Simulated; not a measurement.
# Cs2Se5SY2K2, r2SCAN: a self-consistent calculation at fixed positions

Program: an electronic-structure code (development build), plane waves with its own PAW datasets. The cell is a crystal's, with a point defect. It was generated, and needn't be a real material.

## Input

Lengths are in Å, energies in eV and positions fractional. Keys for the starting density, mixing and convergence are left out.

```yaml
crystal:
  lattice:
    - [4.203998, 0.007315, 0.008161]
    - [2.088031, -8.004633, 0.028075]
    - [-0.021539, 0.033162, -11.187494]
  atoms:
    - { symbol: Cs, position: [0.797697, 0.507441, 0.747626] }
    - { symbol: Cs, position: [0.235388, 0.47731, 0.232208] }
    - { symbol: Se, position: [0.448614, 0.203952, 0.984857] }
    - { symbol: Se, position: [0.643033, 0.767689, 0.4425] }
    - { symbol: Se, position: [0.590576, 0.753863, 0.050822] }
    - { symbol: S, position: [0.35353, 0.257636, 0.545479] }
    - { symbol: "Y", position: [0.006148, 0.014134, 0.999177] }
    - { symbol: "Y", position: [0.001447, 0.022512, 0.48095] }
    - { symbol: Se, position: [0.028573, 0.87235, 0.763104] }
    - { symbol: Se, position: [0.950902, 0.117162, 0.244172] }
    - { symbol: K, position: [0.473038, 0.047126, 0.726151] }
    - { symbol: K, position: [0.557339, 0.910086, 0.245984] }
kpoints:
  mp_grid: { grid: [5, 3, 2], shift: [0.5, 0.0, 0.5] }
magnetization:
  spin_polarized: false
scf:
  occupations: { method: fermi_dirac, width: 0.0895 }
  lower_state_search: "off"
hamiltonian:
  pseudopotentials: { kind: paw }
  xc: r2scan
total_charge: 2
basis:
  ecutwfc: 500
```

## Result

- Free energy: -50495.0326 eV per cell, -4207.9194 eV per atom (its zero depends on the PAW datasets)
- Energy extrapolated to zero smearing: -50494.8066 eV per cell
- Valence electrons: 142
- k-points at the start of the run: 15
- Spin: not polarised

Electrons near each atom are the smooth valence density's integral over a sphere (radii in Å: Cs 1.40, Se 1.40, S 1.32, Y 1.40, K 1.40). The spheres may overlap, only waves up to 11 Å⁻¹ are summed, and the values aren't ionic charges.

| Atom | Electrons |
|---|---|
| Cs 1 | 6.64 |
| Cs 2 | 6.65 |
| Se 3 | 15.10 |
| Se 4 | 14.93 |
| Se 5 | 14.87 |
| S 6 | 5.15 |
| Y 7 | 8.88 |
| Y 8 | 8.65 |
| Se 9 | 14.99 |
| Se 10 | 15.08 |
| K 11 | 8.14 |
| K 12 | 8.25 |

Long-wave Fourier components of the smooth valence density, as its integral over the cell times exp(-iG·r), in electrons:

| h k l | d, Å | Re | Im |
|---|---|---|---|
| 0 0 1 | 11.187 | 11.9 | -8.55 |
| 0 1 0 | 8.008 | 46.3 | 9.92 |
| 0 1 -1 | 6.530 | 6.04 | -6.08 |
| 0 1 1 | 6.493 | 0.11 | -8.87 |
| 0 0 2 | 5.594 | 1.82 | 0.28 |
| 0 1 -2 | 4.599 | 2.58 | -2.45 |
| 0 1 2 | 4.573 | -4.13 | 4.48 |
| 1 0 0 | 4.070 | -4.94 | 11.9 |
| 1 1 0 | 4.063 | -7.80 | -4.40 |
| 0 2 0 | 4.004 | -8.50 | -3.20 |
| 1 0 -1 | 3.827 | -17.3 | -8.99 |
| 1 1 -1 | 3.825 | 14.2 | 3.36 |
| 1 0 1 | 3.822 | -2.77 | 0.08 |
| 1 1 1 | 3.812 | -12.5 | 7.17 |

This state isn't known to be the ground state.
